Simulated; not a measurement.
# SrAu2Cd2, PBE: a self-consistent calculation at fixed positions

Program: an electronic-structure code (development build), plane waves with its own PAW datasets. The cell is a known structure type with other elements put in, at an estimated volume. It was generated, and needn't be a real material.

## Input

Lengths are in Å, energies in eV and positions fractional. Keys for the starting density, mixing and convergence are left out.

```yaml
crystal:
  lattice:
    - [0.0, 4.566867, 0.0]
    - [4.566867, 0.0, 0.0]
    - [2.283434, 2.283434, -5.823757]
  atoms:
    - { symbol: Sr, position: [0.0, 0.0, 0.0] }
    - { symbol: Au, position: [0.391, 0.391, 0.218] }
    - { symbol: Au, position: [0.609, 0.609, 0.782] }
    - { symbol: Cd, position: [0.75, 0.25, 0.5] }
    - { symbol: Cd, position: [0.25, 0.75, 0.5] }
kpoints:
  mp_grid: { grid: [4, 4, 3], shift: [0.5, 0.5, 0.0] }
magnetization:
  spin_polarized: false
scf:
  occupations: { method: methfessel_paxton, width: 0.041 }
  lower_state_search: "off"
hamiltonian:
  pseudopotentials: { kind: paw }
  xc: pbe
basis:
  ecutwfc: 420
```

## Result

- Free energy: -46354.0992 eV per cell, -9270.8198 eV per atom (its zero depends on the PAW datasets)
- Energy extrapolated to zero smearing: -46354.0991 eV per cell
- Valence electrons: 88
- k-points at the start of the run: 16
- Spin: not polarised

Electrons near each atom are the smooth valence density's integral over a sphere (radii in Å: Sr 1.40, Au 1.40, Cd 1.40). The spheres may overlap, only waves up to 11 Å⁻¹ are summed, and the values aren't ionic charges.

| Atom | Electrons |
|---|---|
| Sr 1 | 7.96 |
| Au 2 | 17.94 |
| Au 3 | 17.94 |
| Cd 4 | 18.79 |
| Cd 5 | 18.79 |

Long-wave Fourier components of the smooth valence density, as its integral over the cell times exp(-iG·r), in electrons:

| h k l | d, Å | Re | Im |
|---|---|---|---|
| 0 0 1 | 5.824 | -21.1 | 0.00 |
| 1 0 1 | 4.252 | -16.6 | 0.00 |
| 0 1 0 | 4.252 | -16.6 | 0.00 |
| 0 1 1 | 4.252 | -16.6 | 0.00 |
| 1 0 0 | 4.252 | -16.6 | 0.00 |
| 1 -1 0 | 3.229 | 1.63 | 0.00 |
| 1 1 1 | 3.229 | 1.64 | 0.00 |
| 0 1 2 | 2.958 | 15.3 | 0.00 |
| 0 1 -1 | 2.958 | 15.3 | 0.00 |
| 1 0 2 | 2.958 | 15.3 | 0.00 |
| 1 0 -1 | 2.958 | 15.3 | 0.00 |
| 0 0 2 | 2.912 | 9.89 | 0.00 |
| 1 1 0 | 2.824 | 34.4 | 0.00 |
| 1 1 2 | 2.824 | 34.4 | 0.00 |

This state isn't known to be the ground state.
